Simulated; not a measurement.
# Br10La4Ca2N2B4O12, a composed functional: a self-consistent calculation at fixed positions

Program: an electronic-structure code (development build), plane waves with its own PAW datasets. The cell is a stack of two films. It was generated, and needn't be a real material.

## Input

Lengths are in Å, energies in eV and positions fractional. Keys for the starting density, mixing and convergence are left out.

```yaml
crystal:
  lattice:
    - [6.660085, 0.014011, -0.003494]
    - [0.0091, 4.416912, 0.040205]
    - [-0.011065, 0.195993, 21.692535]
  atoms:
    - { symbol: Br, position: [0.664364, 0.133597, 0.614063] }
    - { symbol: Br, position: [0.000187, 0.638158, 0.077196] }
    - { symbol: Br, position: [0.171236, 0.127378, 0.648535] }
    - { symbol: Br, position: [0.508419, 0.632351, 0.051889] }
    - { symbol: La, position: [0.267576, 0.132436, 0.115991] }
    - { symbol: La, position: [0.388964, 0.646838, 0.577902] }
    - { symbol: La, position: [0.757316, 0.1303, 0.460031] }
    - { symbol: La, position: [0.920814, 0.628146, 0.237122] }
    - { symbol: Br, position: [0.666558, 0.122154, 0.187029] }
    - { symbol: Br, position: [0.006619, 0.638257, 0.505789] }
    - { symbol: Br, position: [0.370058, 0.133095, 0.469847] }
    - { symbol: Br, position: [0.299272, 0.631986, 0.227541] }
    - { symbol: Br, position: [0.015546, 0.108529, 0.33972] }
    - { symbol: Br, position: [0.639237, 0.6385, 0.348919] }
    - { symbol: Ca, position: [0.335034, 0.705376, 0.829943] }
    - { symbol: Ca, position: [0.654304, 0.198836, 0.975101] }
    - { symbol: "N", position: [0.828168, 0.215268, 0.827898] }
    - { symbol: "N", position: [0.147961, 0.727941, 0.972] }
    - { symbol: B, position: [0.898912, 0.702085, 0.758295] }
    - { symbol: B, position: [0.2106, 0.193738, 0.904009] }
    - { symbol: B, position: [0.44529, 0.208044, 0.754389] }
    - { symbol: B, position: [0.765254, 0.695933, 0.899762] }
    - { symbol: O, position: [0.811723, 0.819519, 0.718497] }
    - { symbol: O, position: [0.117543, 0.317446, 0.859872] }
    - { symbol: O, position: [0.980148, 0.864503, 0.799034] }
    - { symbol: O, position: [0.308526, 0.362023, 0.941525] }
    - { symbol: O, position: [0.918379, 0.429958, 0.765747] }
    - { symbol: O, position: [0.238977, 0.90952, 0.907098] }
    - { symbol: O, position: [0.522553, 0.084363, 0.800191] }
    - { symbol: O, position: [0.84679, 0.57106, 0.941299] }
    - { symbol: O, position: [0.348621, 0.042122, 0.718032] }
    - { symbol: O, position: [0.665349, 0.541301, 0.858235] }
    - { symbol: O, position: [0.415589, 0.509489, 0.755665] }
    - { symbol: O, position: [0.753089, 0.991268, 0.895504] }
kpoints:
  mp_grid: { grid: [3, 4, 1], shift: [0.5, 0.0, 0.5] }
magnetization:
  spin_polarized: false
scf:
  occupations: { method: fermi_dirac }
  lower_state_search: "off"
hamiltonian:
  pseudopotentials: { kind: paw }
  xc: { exchange: rpw86, correlation: lyp }
basis:
  ecutwfc: 420
```

## Result

- Free energy: -65361.0978 eV per cell, -1922.3852 eV per atom (its zero depends on the PAW datasets)
- Energy extrapolated to zero smearing: -65360.7981 eV per cell
- Valence electrons: 228
- k-points at the start of the run: 7
- Spin: not polarised

Electrons near each atom are the smooth valence density's integral over a sphere (radii in Å: Br 1.40, La 1.40, Ca 1.40, N 1.02, B 1.15, O 0.95). The spheres may overlap, only waves up to 11 Å⁻¹ are summed, and the values aren't ionic charges.

| Atom | Electrons |
|---|---|
| Br 1 | 6.09 |
| Br 2 | 6.14 |
| Br 3 | 6.15 |
| Br 4 | 6.19 |
| La 5 | 8.16 |
| La 6 | 8.14 |
| La 7 | 8.23 |
| La 8 | 8.26 |
| Br 9 | 6.17 |
| Br 10 | 6.20 |
| Br 11 | 6.23 |
| Br 12 | 6.24 |
| Br 13 | 6.11 |
| Br 14 | 6.10 |
| Ca 15 | 9.16 |
| Ca 16 | 8.68 |
| N 17 | 4.17 |
| N 18 | 4.27 |
| B 19 | 7.80 |
| B 20 | 6.84 |
| B 21 | 6.69 |
| B 22 | 6.96 |
| O 23 | 5.92 |
| O 24 | 5.89 |
| O 25 | 5.81 |
| O 26 | 5.83 |
| O 27 | 5.87 |
| O 28 | 5.93 |
| O 29 | 5.90 |
| O 30 | 6.01 |
| O 31 | 5.88 |
| O 32 | 5.81 |
| O 33 | 5.89 |
| O 34 | 5.93 |

Long-wave Fourier components of the smooth valence density, as its integral over the cell times exp(-iG·r), in electrons:

| h k l | d, Å | Re | Im |
|---|---|---|---|
| 0 0 1 | 21.690 | 31.9 | 43.9 |
| 0 0 2 | 10.845 | -9.89 | 27.4 |
| 0 0 3 | 7.230 | -25.6 | 6.86 |
| 1 0 0 | 6.660 | -2.55 | 1.05 |
| 1 0 -1 | 6.369 | -2.32 | 3.88 |
| 1 0 1 | 6.365 | 5.94 | -12.7 |
| 1 0 -2 | 5.678 | 8.55 | -8.99 |
| 1 0 2 | 5.673 | -21.2 | 7.31 |
| 0 0 4 | 5.423 | 6.69 | 1.42 |
| 1 0 -3 | 4.901 | -2.53 | 0.27 |
| 1 0 3 | 4.896 | -0.24 | 6.07 |
| 0 1 0 | 4.416 | 1.27 | 2.75 |
| 0 1 1 | 4.343 | -8.37 | 8.67 |
| 0 0 5 | 4.338 | -0.80 | 5.50 |

This state isn't known to be the ground state.
